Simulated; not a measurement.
# Cs2Y2Ag2Se6, r2SCAN: a self-consistent calculation at fixed positions

Program: an electronic-structure code (development build), plane waves with its own PAW datasets. The cell is a known structure type with other elements put in, then strained and with its atoms displaced. It was generated, and needn't be a real material.

## Input

Lengths are in Å, energies in eV and positions fractional. Keys for the starting density, mixing and convergence are left out.

```yaml
crystal:
  lattice:
    - [4.251662, 0.007855, -0.01445]
    - [2.111172, -7.991825, 0.206194]
    - [0.037719, 0.298533, -11.249472]
  atoms:
    - { symbol: Cs, position: [0.763154, 0.485913, 0.732588] }
    - { symbol: Cs, position: [0.256443, 0.44027, 0.211532] }
    - { symbol: "Y", position: [0.995365, 0.016546, 0.015367] }
    - { symbol: "Y", position: [0.995738, 0.000969, 0.458084] }
    - { symbol: Ag, position: [0.48059, 0.094768, 0.778221] }
    - { symbol: Ag, position: [0.54945, 0.929842, 0.262351] }
    - { symbol: Se, position: [0.39757, 0.250466, 0.955291] }
    - { symbol: Se, position: [0.574586, 0.756294, 0.456574] }
    - { symbol: Se, position: [0.575104, 0.770605, 0.051967] }
    - { symbol: Se, position: [0.352662, 0.259201, 0.564886] }
    - { symbol: Se, position: [0.111982, 0.881193, 0.757304] }
    - { symbol: Se, position: [0.94666, 0.104151, 0.244476] }
kpoints:
  mp_grid: { grid: [5, 3, 2], shift: [0.0, 0.0, 0.5] }
magnetization:
  spin_polarized: false
scf:
  occupations: { method: fermi_dirac }
  lower_state_search: "off"
hamiltonian:
  pseudopotentials: { kind: paw }
  xc: r2scan
total_charge: -1
basis:
  ecutwfc: 500
```

## Result

- Free energy: -67175.5064 eV per cell, -5597.9589 eV per atom (its zero depends on the PAW datasets)
- Energy extrapolated to zero smearing: -67175.4194 eV per cell
- Valence electrons: 175
- k-points at the start of the run: 15
- Spin: not polarised

Electrons near each atom are the smooth valence density's integral over a sphere (radii in Å: Cs 1.40, Y 1.40, Ag 1.40, Se 1.40). The spheres may overlap, only waves up to 11 Å⁻¹ are summed, and the values aren't ionic charges.

| Atom | Electrons |
|---|---|
| Cs 1 | 6.71 |
| Cs 2 | 6.71 |
| Y 3 | 8.81 |
| Y 4 | 8.83 |
| Ag 5 | 18.18 |
| Ag 6 | 18.26 |
| Se 7 | 15.28 |
| Se 8 | 15.06 |
| Se 9 | 15.06 |
| Se 10 | 15.02 |
| Se 11 | 14.97 |
| Se 12 | 15.39 |

Long-wave Fourier components of the smooth valence density, as its integral over the cell times exp(-iG·r), in electrons:

| h k l | d, Å | Re | Im |
|---|---|---|---|
| 0 0 1 | 11.237 | 4.83 | -2.33 |
| 0 1 0 | 7.987 | 60.2 | -5.81 |
| 0 1 -1 | 6.680 | -11.0 | 2.85 |
| 0 1 1 | 6.353 | 18.2 | -11.6 |
| 0 0 2 | 5.619 | -11.2 | 2.99 |
| 0 1 -2 | 4.715 | -19.9 | -9.02 |
| 0 1 2 | 4.485 | -24.2 | 15.9 |
| 1 0 0 | 4.112 | -34.5 | -7.38 |
| 1 1 0 | 4.105 | -22.2 | -2.46 |
| 0 2 0 | 3.994 | -10.0 | 6.39 |
| 1 0 1 | 3.887 | 16.2 | -4.17 |
| 1 1 -1 | 3.865 | 17.2 | 5.69 |
| 1 1 1 | 3.847 | -16.3 | 4.44 |
| 1 0 -1 | 3.837 | -22.2 | 3.19 |

This state isn't known to be the ground state.
